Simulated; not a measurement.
# CH4, r2SCAN: a self-consistent calculation at fixed positions

Program: an electronic-structure code (development build), plane waves with its own PAW datasets. The system is an isolated atom, molecule or cluster in a periodic box.

## Input

Lengths are in Å, energies in eV and positions fractional. Keys for the starting density, mixing and convergence are left out.

```yaml
crystal:
  lattice:
    - [9.780087, 0.0, 0.0]
    - [0.0, 9.959987, 0.0]
    - [0.0, 0.0, 9.775537]
  atoms:
    - { symbol: C, position: [0.477067333, 0.49103226, 0.518293945] }
    - { symbol: H, position: [0.474215282, 0.585131993, 0.572622103] }
    - { symbol: H, position: [0.422499298, 0.501039446, 0.42269594] }
    - { symbol: H, position: [0.577500702, 0.459032297, 0.494662087] }
    - { symbol: H, position: [0.426602948, 0.414868007, 0.57730406] }
kpoints:
  mp_grid: { grid: [1, 1, 1], shift: [0.0, 0.0, 0.0] }
magnetization:
  spin_polarized: false
scf:
  occupations: { method: fermi_dirac }
  lower_state_search: "off"
hamiltonian:
  pseudopotentials: { kind: paw }
  xc: r2scan
basis:
  ecutwfc: 500
```

## Result

- Free energy: -316.6647 eV per cell, -63.3329 eV per atom (its zero depends on the PAW datasets)
- Energy extrapolated to zero smearing: -316.6647 eV per cell
- Valence electrons: 8
- k-points at the start of the run: 1
- Spin: not polarised

Electrons near each atom are the smooth valence density's integral over a sphere (radii in Å: C 1.06, H 0.66). The spheres may overlap, only waves up to 11 Å⁻¹ are summed, and the values aren't ionic charges.

| Atom | Electrons |
|---|---|
| C 1 | 4.69 |
| H 2 | 0.89 |
| H 3 | 0.89 |
| H 4 | 0.92 |
| H 5 | 0.90 |

Long-wave Fourier components of the smooth valence density, as its integral over the cell times exp(-iG·r), in electrons:

| h k l | d, Å | Re | Im |
|---|---|---|---|
| 0 1 0 | 9.960 | -7.36 | -0.45 |
| 1 0 0 | 9.780 | -7.28 | -1.12 |
| 0 0 1 | 9.775 | -7.31 | 0.83 |
| 1 1 0 | 6.978 | 6.65 | 1.38 |
| 1 -1 0 | 6.978 | 6.76 | 0.65 |
| 0 1 1 | 6.977 | 6.78 | -0.27 |
| 0 1 -1 | 6.977 | 6.71 | 1.11 |
| 1 0 1 | 6.914 | 6.78 | 0.18 |
| 1 0 -1 | 6.914 | 6.54 | 1.76 |
| 1 1 1 | 5.680 | -6.22 | -0.63 |
| 1 1 -1 | 5.680 | -6.01 | -1.82 |
| 1 -1 1 | 5.680 | -6.26 | 0.19 |
| 1 -1 -1 | 5.680 | -6.11 | -1.25 |
| 0 2 0 | 4.980 | 5.76 | 0.77 |

This state isn't known to be the ground state.
